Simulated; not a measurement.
# Hf2Ge12Fe12, a composed functional: a self-consistent calculation at fixed positions

Program: an electronic-structure code (development build), plane waves with its own PAW datasets. The cell is strained, with displaced atoms. It was generated, and needn't be a real material.

## Input

Lengths are in Å, energies in eV and positions fractional. Keys for the starting density, mixing and convergence are left out.

```yaml
crystal:
  lattice:
    - [7.426236, 4.300549, -0.035223]
    - [-2.474446, 4.298876, -0.015305]
    - [-0.015885, -0.037359, 7.892876]
  atoms:
    - { symbol: Hf, position: [0.001168, 0.999252, 0.998337] }
    - { symbol: Hf, position: [0.498418, 0.496973, 0.999825] }
    - { symbol: Ge, position: [0.16615, 0.49683, 0.501969] }
    - { symbol: Ge, position: [0.664926, 0.007794, 0.496154] }
    - { symbol: Ge, position: [0.333455, 0.990606, 0.502608] }
    - { symbol: Ge, position: [0.832265, 0.500713, 0.503389] }
    - { symbol: Ge, position: [0.16759, 0.504381, 0.999078] }
    - { symbol: Ge, position: [0.667065, 0.005178, 0.999997] }
    - { symbol: Ge, position: [0.333996, 0.99399, 2.0e-06] }
    - { symbol: Ge, position: [0.833364, 0.499288, 0.994672] }
    - { symbol: Ge, position: [0.994635, 0.01028, 0.343566] }
    - { symbol: Ge, position: [0.500817, 0.511178, 0.34004] }
    - { symbol: Ge, position: [0.004687, 0.998556, 0.658468] }
    - { symbol: Ge, position: [0.503534, 0.507179, 0.66033] }
    - { symbol: Fe, position: [0.250821, 0.740675, 0.249042] }
    - { symbol: Fe, position: [0.752641, 0.25434, 0.246629] }
    - { symbol: Fe, position: [0.255856, 0.253165, 0.245684] }
    - { symbol: Fe, position: [0.747948, 0.74572, 0.245006] }
    - { symbol: Fe, position: [0.999855, 0.501948, 0.250453] }
    - { symbol: Fe, position: [0.499097, 0.001678, 0.250712] }
    - { symbol: Fe, position: [0.998316, 0.506828, 0.75044] }
    - { symbol: Fe, position: [0.503608, 0.998233, 0.746539] }
    - { symbol: Fe, position: [0.249188, 0.254112, 0.754743] }
    - { symbol: Fe, position: [0.750081, 0.744806, 0.750942] }
    - { symbol: Fe, position: [0.250393, 0.741441, 0.750296] }
    - { symbol: Fe, position: [0.755904, 0.249642, 0.744554] }
kpoints:
  mp_grid: { grid: [2, 4, 3], shift: [0.0, 0.5, 0.0] }
magnetization:
  spin_polarized: false
scf:
  occupations: { method: fermi_dirac, width: 0.0298 }
  lower_state_search: "off"
hamiltonian:
  pseudopotentials: { kind: paw }
  xc: { exchange: { slater: 0.36, rpw86: 0.64 }, correlation: lyp }
basis:
  ecutwfc: 420
```

## Result

- Free energy: -136141.6427 eV per cell, -5236.2170 eV per atom (its zero depends on the PAW datasets)
- Energy extrapolated to zero smearing: -136141.5772 eV per cell
- Valence electrons: 412
- k-points at the start of the run: 12
- Spin: not polarised

Electrons near each atom are the smooth valence density's integral over a sphere (radii in Å: Hf 1.40, Ge 1.40, Fe 1.40). The spheres may overlap, only waves up to 11 Å⁻¹ are summed, and the values aren't ionic charges.

| Atom | Electrons |
|---|---|
| Hf 1 | 24.03 |
| Hf 2 | 24.06 |
| Ge 3 | 13.38 |
| Ge 4 | 13.38 |
| Ge 5 | 13.35 |
| Ge 6 | 13.41 |
| Ge 7 | 13.54 |
| Ge 8 | 13.49 |
| Ge 9 | 13.50 |
| Ge 10 | 13.53 |
| Ge 11 | 13.24 |
| Ge 12 | 13.31 |
| Ge 13 | 13.30 |
| Ge 14 | 13.30 |
| Fe 15 | 16.32 |
| Fe 16 | 16.35 |
| Fe 17 | 16.29 |
| Fe 18 | 16.32 |
| Fe 19 | 16.31 |
| Fe 20 | 16.35 |
| Fe 21 | 16.39 |
| Fe 22 | 16.32 |
| Fe 23 | 16.32 |
| Fe 24 | 16.36 |
| Fe 25 | 16.38 |
| Fe 26 | 16.37 |

Long-wave Fourier components of the smooth valence density, as its integral over the cell times exp(-iG·r), in electrons:

| h k l | d, Å | Re | Im |
|---|---|---|---|
| 1 0 0 | 8.581 | -0.24 | 0.43 |
| 0 0 1 | 7.893 | 21.0 | 1.24 |
| 1 0 -1 | 5.833 | 0.10 | -3.15 |
| 1 0 1 | 5.786 | 0.06 | 0.73 |
| 0 1 0 | 4.960 | -3.43 | 1.41 |
| 1 1 0 | 4.299 | -10.3 | -0.51 |
| 2 0 0 | 4.291 | -12.0 | 1.53 |
| 1 -1 0 | 4.290 | -14.0 | 2.14 |
| 0 1 -1 | 4.211 | 0.50 | 0.09 |
| 0 1 1 | 4.188 | -1.88 | -0.59 |
| 0 0 2 | 3.946 | -46.5 | -1.57 |
| 1 1 -1 | 3.791 | 14.9 | 2.13 |
| 2 0 -1 | 3.783 | 12.8 | 0.80 |
| 1 -1 1 | 3.771 | 18.9 | -1.32 |

This state isn't known to be the ground state.
